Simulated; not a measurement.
# PAsSi2H8, PBE: a self-consistent calculation at fixed positions

Program: an electronic-structure code (development build), plane waves with its own PAW datasets. The system is an isolated atom, molecule or cluster in a periodic box.

## Input

Lengths are in Å, energies in eV and positions fractional. Keys for the starting density, mixing and convergence are left out.

```yaml
crystal:
  lattice:
    - [13.218341, 0.0, 0.0]
    - [0.0, 14.939742, 0.0]
    - [0.0, 0.0, 15.367166]
  atoms:
    - { symbol: P, position: [0.410268021, 0.48831443, 0.389004479] }
    - { symbol: As, position: [0.41292551, 0.398363179, 0.506811023] }
    - { symbol: Si, position: [0.526433716, 0.475814307, 0.589759776] }
    - { symbol: Si, position: [0.479432086, 0.622113507, 0.577419535] }
    - { symbol: H, position: [0.503235097, 0.531983207, 0.406669252] }
    - { symbol: H, position: [0.447276057, 0.438761179, 0.322504997] }
    - { symbol: H, position: [0.491508984, 0.331731809, 0.461697639] }
    - { symbol: H, position: [0.625067341, 0.463074436, 0.556362111] }
    - { symbol: H, position: [0.526898036, 0.444711546, 0.677495003] }
    - { symbol: H, position: [0.374932659, 0.633119624, 0.595247648] }
    - { symbol: H, position: [0.507688867, 0.658875854, 0.498142707] }
    - { symbol: H, position: [0.533327136, 0.668268191, 0.64565795] }
kpoints:
  mp_grid: { grid: [1, 1, 1], shift: [0.0, 0.0, 0.0] }
magnetization:
  spin_polarized: false
scf:
  occupations: { method: methfessel_paxton, width: 0.1367 }
  lower_state_search: "off"
hamiltonian:
  pseudopotentials: { kind: paw }
  xc: pbe
basis:
  ecutwfc: 420
```

## Result

- Free energy: -7009.1086 eV per cell, -584.0924 eV per atom (its zero depends on the PAW datasets)
- Energy extrapolated to zero smearing: -7009.1086 eV per cell
- Valence electrons: 36
- k-points at the start of the run: 1
- Spin: not polarised

Electrons near each atom are the smooth valence density's integral over a sphere (radii in Å: P 1.39, As 1.40, Si 1.40, H 0.66). The spheres may overlap, only waves up to 11 Å⁻¹ are summed, and the values aren't ionic charges.

| Atom | Electrons |
|---|---|
| P 1 | 5.03 |
| As 2 | 14.36 |
| Si 3 | 4.06 |
| Si 4 | 4.20 |
| H 5 | 0.74 |
| H 6 | 0.79 |
| H 7 | 0.65 |
| H 8 | 0.76 |
| H 9 | 0.75 |
| H 10 | 0.76 |
| H 11 | 0.78 |
| H 12 | 0.74 |

Long-wave Fourier components of the smooth valence density, as its integral over the cell times exp(-iG·r), in electrons:

| h k l | d, Å | Re | Im |
|---|---|---|---|
| 0 0 1 | 15.367 | -30.9 | 2.24 |
| 0 1 0 | 14.940 | -29.0 | -6.22 |
| 1 0 0 | 13.218 | -31.0 | -9.99 |
| 0 1 1 | 10.712 | 22.9 | 5.27 |
| 0 1 -1 | 10.712 | 26.5 | 7.45 |
| 1 0 1 | 10.021 | 24.7 | 6.91 |
| 1 0 -1 | 10.021 | 28.4 | 11.4 |
| 1 1 0 | 9.900 | 21.0 | 13.0 |
| 1 -1 0 | 9.900 | 28.7 | 3.04 |
| 1 1 1 | 8.322 | -13.8 | -10.7 |
| 1 1 -1 | 8.322 | -20.8 | -14.0 |
| 1 -1 1 | 8.322 | -24.7 | -1.36 |
| 1 -1 -1 | 8.322 | -25.1 | -2.91 |
| 0 0 2 | 7.684 | 19.7 | -3.72 |

This state isn't known to be the ground state.
